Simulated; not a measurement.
# Ga3LaAu2, PBE: a self-consistent calculation at fixed positions

Program: an electronic-structure code (development build), plane waves with its own PAW datasets. The cell is a known structure type with other elements put in, then strained and with its atoms displaced. It was generated, and needn't be a real material.

## Input

Lengths are in Å, energies in eV and positions fractional. Keys for the starting density, mixing and convergence are left out.

```yaml
crystal:
  lattice:
    - [5.490857, -0.10721, 0.005096]
    - [-2.838275, 4.884941, -0.079475]
    - [0.004002, -0.069768, 4.559567]
  atoms:
    - { symbol: Ga, position: [0.474747, 0.997631, 0.487835] }
    - { symbol: Ga, position: [0.531008, 0.533618, 0.535241] }
    - { symbol: Ga, position: [0.03261, 0.51123, 0.529191] }
    - { symbol: La, position: [0.018844, 0.977054, 0.093194] }
    - { symbol: Au, position: [0.312371, 0.578889, 0.955262] }
    - { symbol: Au, position: [0.692002, 0.331994, 0.965441] }
kpoints:
  mp_grid: { grid: [4, 4, 4], shift: [0.0, 0.0, 0.0] }
magnetization:
  spin_polarized: false
scf:
  occupations: { method: fermi_dirac, width: 0.0183 }
  lower_state_search: "off"
hamiltonian:
  pseudopotentials: { kind: paw }
  xc: pbe
basis:
  ecutwfc: 420
```

## Result

- Free energy: -43899.8390 eV per cell, -7316.6398 eV per atom (its zero depends on the PAW datasets)
- Energy extrapolated to zero smearing: -43899.8373 eV per cell
- Valence electrons: 88
- k-points at the start of the run: 36
- Spin: not polarised

Electrons near each atom are the smooth valence density's integral over a sphere (radii in Å: Ga 1.40, La 1.40, Au 1.40). The spheres may overlap, only waves up to 11 Å⁻¹ are summed, and the values aren't ionic charges.

| Atom | Electrons |
|---|---|
| Ga 1 | 12.02 |
| Ga 2 | 12.23 |
| Ga 3 | 12.27 |
| La 4 | 8.21 |
| Au 5 | 18.07 |
| Au 6 | 17.95 |

Long-wave Fourier components of the smooth valence density, as its integral over the cell times exp(-iG·r), in electrons:

| h k l | d, Å | Re | Im |
|---|---|---|---|
| 1 -1 0 | 4.852 | -15.5 | 1.70 |
| 0 1 0 | 4.827 | -25.1 | -1.87 |
| 1 0 0 | 4.693 | -15.4 | -2.49 |
| 0 0 1 | 4.558 | 2.97 | 7.26 |
| 0 1 -1 | 3.367 | -4.65 | 4.38 |
| 1 -1 1 | 3.350 | 1.52 | -2.02 |
| 1 -1 -1 | 3.295 | 6.43 | 5.02 |
| 1 0 -1 | 3.293 | 3.85 | 5.95 |
| 0 1 1 | 3.264 | -3.50 | -18.6 |
| 1 0 1 | 3.247 | 4.25 | -2.94 |
| 1 -2 0 | 2.824 | 11.8 | -16.2 |
| 2 -1 0 | 2.744 | 15.1 | -0.77 |
| 1 1 0 | 2.730 | 13.2 | 2.69 |
| 1 -2 1 | 2.431 | 26.0 | -4.02 |

This state isn't known to be the ground state.
